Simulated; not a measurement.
# O8Te2Ni2, PBEsol +U: a self-consistent calculation at fixed positions

Program: an electronic-structure code (development build), plane waves with its own PAW datasets. The cell is a known structure type with other elements put in, then strained and with its atoms displaced. It was generated, and needn't be a real material.

## Input

Lengths are in Å, energies in eV and positions fractional. Keys for the starting density, mixing and convergence are left out.

```yaml
crystal:
  lattice:
    - [2.901372, 4.247253, 0.003892]
    - [2.962283, -4.287931, -0.001333]
    - [-0.003007, -0.0041, -6.826528]
  atoms:
    - { symbol: O, position: [0.731438, 0.772408, 0.747209] }
    - { symbol: O, position: [0.285647, 0.235435, 0.251111] }
    - { symbol: O, position: [0.746635, 0.708341, 0.26233] }
    - { symbol: O, position: [0.225953, 0.270026, 0.756171] }
    - { symbol: O, position: [0.2672, 0.74523, 0.973132] }
    - { symbol: O, position: [0.747369, 0.22452, 0.469979] }
    - { symbol: O, position: [0.759829, 0.245033, 0.011682] }
    - { symbol: O, position: [0.256991, 0.777534, 0.521098] }
    - { symbol: Te, position: [0.328336, 0.628227, 0.75113] }
    - { symbol: Te, position: [0.641091, 0.330669, 0.266732] }
    - { symbol: Ni, position: [0.008758, 0.995182, 0.020645] }
    - { symbol: Ni, position: [0.974333, 0.997605, 0.498991] }
kpoints:
  mp_grid: { grid: [4, 4, 3], shift: [0.5, 0.0, 0.0] }
magnetization:
  spin_polarized: true
scf:
  occupations: { method: fermi_dirac }
hamiltonian:
  pseudopotentials: { kind: paw }
  xc: pbesol
  hubbard:
    projectors: all-electron-ortho-atomic
    sites: [{ species: Ni, l: d, u_eff: 2.13 }]
basis:
  ecutwfc: 420
```

## Result

- Free energy: -29883.5983 eV per cell, -2490.2999 eV per atom (its zero depends on the PAW datasets)
- Energy extrapolated to zero smearing: -29883.5981 eV per cell
- Valence electrons: 116
- k-points at the start of the run: 24
- Spin: collinear
- Total spin moment of the cell: about 0.0 μB

Electrons near each atom are the smooth valence density's integral over a sphere (radii in Å: O 0.95, Te 1.40, Ni 1.38). The spheres may overlap, only waves up to 11 Å⁻¹ are summed, and the values aren't ionic charges. The spin moments are the program's own, from other spheres that don't overlap.

| Atom | Electrons | Spin moment, μB |
|---|---|---|
| O 1 | 5.60 | -0.02 |
| O 2 | 5.81 | 0.00 |
| O 3 | 5.67 | -0.01 |
| O 4 | 5.74 | 0.00 |
| O 5 | 5.79 | 0.02 |
| O 6 | 5.90 | -0.02 |
| O 7 | 5.55 | 0.05 |
| O 8 | 5.64 | -0.03 |
| Te 9 | 15.72 | 0.00 |
| Te 10 | 15.99 | 0.00 |
| Ni 11 | 16.90 | 1.64 |
| Ni 12 | 17.15 | -1.59 |

Long-wave Fourier components of the smooth valence density, as its integral over the cell times exp(-iG·r), in electrons:

| h k l | d, Å | Re | Im |
|---|---|---|---|
| 0 0 1 | 6.827 | -1.75 | -1.92 |
| 0 1 0 | 4.865 | 17.9 | -1.25 |
| 1 0 0 | 4.801 | 15.9 | 0.58 |
| 1 -1 0 | 4.267 | 21.6 | 2.39 |
| 0 1 -1 | 3.962 | 19.2 | 3.96 |
| 0 1 1 | 3.962 | -21.7 | -2.89 |
| 1 0 -1 | 3.930 | -20.1 | -5.63 |
| 1 0 1 | 3.925 | 21.8 | -3.73 |
| 1 -1 -1 | 3.620 | 24.8 | 0.45 |
| 1 -1 1 | 3.616 | -24.8 | -2.52 |
| 0 0 2 | 3.413 | 7.22 | 1.16 |
| 1 1 0 | 2.932 | 43.6 | 4.73 |
| 0 1 -2 | 2.794 | 35.5 | 6.28 |
| 0 1 2 | 2.794 | 39.7 | -2.44 |

This state isn't known to be the ground state.
